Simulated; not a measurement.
# SnOYb3, PBE0: a self-consistent calculation at fixed positions

Program: an electronic-structure code (development build), plane waves with its own PAW datasets. The cell is strained, with displaced atoms. It was generated, and needn't be a real material.

## Input

Lengths are in Å, energies in eV and positions fractional. Keys for the starting density, mixing and convergence are left out.

```yaml
crystal:
  lattice:
    - [4.85945, 0.003131, -0.052632]
    - [0.003131, 4.838737, -0.045381]
    - [-0.052632, -0.045381, 4.884176]
  atoms:
    - { symbol: Sn, position: [0.006949, 0.02091, 0.007997] }
    - { symbol: O, position: [0.509228, 0.529597, 0.480639] }
    - { symbol: Yb, position: [0.962386, 0.501038, 0.529122] }
    - { symbol: Yb, position: [0.520043, 0.020052, 0.5066] }
    - { symbol: Yb, position: [0.486455, 0.513823, 0.008033] }
kpoints:
  mp_grid: { grid: [2, 2, 2], shift: [0, 0, 0] }
magnetization:
  spin_polarized: false
scf:
  occupations: { method: fermi_dirac }
hamiltonian:
  pseudopotentials: { kind: paw }
  xc: pbe0
basis:
  ecutwfc: 420
```

## Result

The hybrid ran on the mesh above. Its free energy and density were then corrected to a 4×4×4 mesh, by adding the change that a PBE run showed between the two meshes.

- Free energy: -47974.9188 eV per cell, -9594.9838 eV per atom (its zero depends on the PAW datasets)
- Valence electrons: 92
- k-points at the start of the run: 8
- Spin: not polarised

Electrons near each atom are the smooth valence density's integral over a sphere (radii in Å: Sn 1.40, O 0.95, Yb 1.40). The spheres may overlap, only waves up to 11 Å⁻¹ are summed, and the values aren't ionic charges.

| Atom | Electrons |
|---|---|
| Sn 1 | 12.32 |
| O 2 | 5.72 |
| Yb 3 | 22.22 |
| Yb 4 | 22.17 |
| Yb 5 | 22.17 |

Long-wave Fourier components of the smooth valence density, as its integral over the cell times exp(-iG·r), in electrons:

| h k l | d, Å | Re | Im |
|---|---|---|---|
| 0 0 1 | 4.883 | -14.1 | 2.29 |
| 1 0 0 | 4.859 | -14.8 | 5.43 |
| 0 1 0 | 4.838 | -14.5 | -1.14 |
| 1 0 -1 | 3.482 | -2.18 | -12.1 |
| 0 1 -1 | 3.469 | -4.22 | 3.02 |
| 1 1 0 | 3.430 | -3.03 | -2.47 |
| 1 -1 0 | 3.427 | -3.54 | 0.18 |
| 1 0 1 | 3.407 | -4.01 | -5.05 |
| 0 1 1 | 3.405 | -3.80 | 0.08 |
| 1 1 -1 | 2.845 | 49.9 | 4.48 |
| 1 -1 -1 | 2.808 | 49.1 | 11.7 |
| 1 -1 1 | 2.802 | 50.9 | 1.46 |
| 1 1 1 | 2.770 | 49.7 | -5.84 |
| 0 0 2 | 2.441 | 52.6 | -7.54 |

This state isn't known to be the ground state.
